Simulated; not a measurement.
# V2F4, PBE +U: a self-consistent calculation at fixed positions

Program: an electronic-structure code (development build), plane waves with its own PAW datasets. The cell is a known structure type with other elements put in, at an estimated volume. It was generated, and needn't be a real material.

## Input

Lengths are in Å, energies in eV and positions fractional. Keys for the starting density, mixing and convergence are left out.

```yaml
crystal:
  lattice:
    - [4.84804695, 0.0, 0.0]
    - [0.0, 4.84804695, 0.0]
    - [0.0, 0.0, 3.18687179]
  atoms:
    - { symbol: V, position: [0.0, 0.0, 0.0], spin: 3.0 }
    - { symbol: V, position: [0.5, 0.5, 0.5], spin: -3.0 }
    - { symbol: F, position: [0.304, 0.304, 0.0] }
    - { symbol: F, position: [0.696, 0.696, 0.0] }
    - { symbol: F, position: [0.804, 0.196, 0.5] }
    - { symbol: F, position: [0.196, 0.804, 0.5] }
kpoints:
  mp_grid: { grid: [4, 4, 6], shift: [0.5, 0.5, 0.5] }
magnetization:
  spin_polarized: true
scf:
  occupations: { method: gaussian, width: 0.0501 }
hamiltonian:
  pseudopotentials: { kind: paw }
  xc: pbe
  hubbard:
    projectors: all-electron-ortho-atomic
    sites: [{ species: V, l: d, u_eff: 4.75 }]
basis:
  ecutwfc: 420
```

## Result

- Free energy: -9059.5332 eV per cell, -1509.9222 eV per atom (its zero depends on the PAW datasets)
- Energy extrapolated to zero smearing: -9059.5332 eV per cell
- Valence electrons: 54
- k-points at the start of the run: 18
- Spin: collinear
- Total spin moment of the cell: about 0.0 μB

Electrons near each atom are the smooth valence density's integral over a sphere (radii in Å: V 1.40, F 0.96). The spheres may overlap, only waves up to 11 Å⁻¹ are summed, and the values aren't ionic charges. The spin moments are the program's own, from other spheres that don't overlap.

| Atom | Electrons | Spin moment, μB |
|---|---|---|
| V 1 | 12.21 | 2.27 |
| V 2 | 12.21 | -2.27 |
| F 3 | 6.77 | -0.01 |
| F 4 | 6.77 | -0.01 |
| F 5 | 6.77 | 0.01 |
| F 6 | 6.77 | 0.01 |

Long-wave Fourier components of the smooth valence density, as its integral over the cell times exp(-iG·r), in electrons:

| h k l | d, Å | Re | Im |
|---|---|---|---|
| 1 1 0 | 3.428 | 20.6 | 0.00 |
| 1 -1 0 | 3.428 | 20.6 | 0.00 |
| 0 1 1 | 2.663 | 8.56 | 0.00 |
| 0 1 -1 | 2.663 | 8.56 | 0.00 |
| 1 0 1 | 2.663 | 8.56 | 0.00 |
| 1 0 -1 | 2.663 | 8.56 | 0.00 |
| 0 2 0 | 2.424 | -0.62 | 0.00 |
| 2 0 0 | 2.424 | -0.62 | 0.00 |
| 1 1 1 | 2.334 | -16.5 | 0.00 |
| 1 1 -1 | 2.334 | -16.5 | 0.00 |
| 1 -1 1 | 2.334 | 16.5 | 0.00 |
| 1 -1 -1 | 2.334 | 16.5 | 0.00 |
| 1 2 0 | 2.168 | 10.3 | 0.00 |
| 1 -2 0 | 2.168 | -10.3 | 0.00 |

This state isn't known to be the ground state.
